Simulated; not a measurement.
# V4O8Li2, PBEsol: a self-consistent calculation at fixed positions

Program: an electronic-structure code (development build), plane waves with its own PAW datasets. The cell matches entry 1101077 of the Crystallography Open Database, at 0.987 times its volume per atom.

## Input

Lengths are in Å, energies in eV and positions fractional. Keys for the starting density, mixing and convergence are left out.

```yaml
crystal:
  lattice:
    - [0.0, 4.10408308, 4.10408308]
    - [4.10408308, 0.0, 4.10408308]
    - [4.10408308, 4.10408308, 0.0]
  atoms:
    - { symbol: V, position: [0.5, 0.5, 0.5] }
    - { symbol: V, position: [0.0, 0.5, 0.5] }
    - { symbol: V, position: [0.5, 0.5, 0.0] }
    - { symbol: V, position: [0.5, 0.0, 0.5] }
    - { symbol: O, position: [0.26147, 0.26147, 0.26147] }
    - { symbol: O, position: [0.28441, 0.73853, 0.73853] }
    - { symbol: O, position: [0.26147, 0.26147, 0.71559] }
    - { symbol: O, position: [0.73853, 0.28441, 0.73853] }
    - { symbol: O, position: [0.71559, 0.26147, 0.26147] }
    - { symbol: O, position: [0.73853, 0.73853, 0.73853] }
    - { symbol: O, position: [0.26147, 0.71559, 0.26147] }
    - { symbol: O, position: [0.73853, 0.73853, 0.28441] }
    - { symbol: Li, position: [0.125, 0.125, 0.125] }
    - { symbol: Li, position: [0.875, 0.875, 0.875] }
kpoints:
  mp_grid: { grid: [4, 4, 4], shift: [0.0, 0.0, 0.0] }
magnetization:
  spin_polarized: false
scf:
  occupations: { method: fermi_dirac }
  lower_state_search: "off"
hamiltonian:
  pseudopotentials: { kind: paw }
  xc: pbesol
basis:
  ecutwfc: 420
```

## Result

- Free energy: -16446.4814 eV per cell, -1174.7487 eV per atom (its zero depends on the PAW datasets)
- Energy extrapolated to zero smearing: -16446.2593 eV per cell
- Valence electrons: 106
- k-points at the start of the run: 8
- Spin: not polarised

Electrons near each atom are the smooth valence density's integral over a sphere (radii in Å: V 1.40, O 0.95, Li 1.40). The spheres may overlap, only waves up to 11 Å⁻¹ are summed, and the values aren't ionic charges.

| Atom | Electrons |
|---|---|
| V 1 | 13.29 |
| V 2 | 13.29 |
| V 3 | 13.29 |
| V 4 | 13.29 |
| O 5 | 5.74 |
| O 6 | 5.74 |
| O 7 | 5.74 |
| O 8 | 5.74 |
| O 9 | 5.74 |
| O 10 | 5.74 |
| O 11 | 5.74 |
| O 12 | 5.74 |
| Li 13 | 3.69 |
| Li 14 | 3.69 |

Long-wave Fourier components of the smooth valence density, as its integral over the cell times exp(-iG·r), in electrons:

| h k l | d, Å | Re | Im |
|---|---|---|---|
| 0 0 1 | 4.739 | -22.2 | 0.00 |
| 0 1 0 | 4.739 | -22.2 | 0.00 |
| 1 0 0 | 4.739 | -22.2 | 0.00 |
| 1 1 1 | 4.739 | 22.2 | 0.00 |
| 0 1 -1 | 2.902 | 4.37 | 0.00 |
| 1 0 -1 | 2.902 | 4.37 | 0.00 |
| 1 1 2 | 2.902 | -4.37 | 0.00 |
| 1 2 1 | 2.902 | -4.37 | 0.00 |
| 1 -1 0 | 2.902 | 4.37 | 0.00 |
| 2 1 1 | 2.902 | -4.37 | 0.00 |
| 1 1 -1 | 2.475 | 15.4 | 0.00 |
| 1 2 0 | 2.475 | -15.4 | 0.00 |
| 2 1 0 | 2.475 | -15.4 | 0.00 |
| 2 2 1 | 2.475 | -15.4 | 0.00 |

This state isn't known to be the ground state.
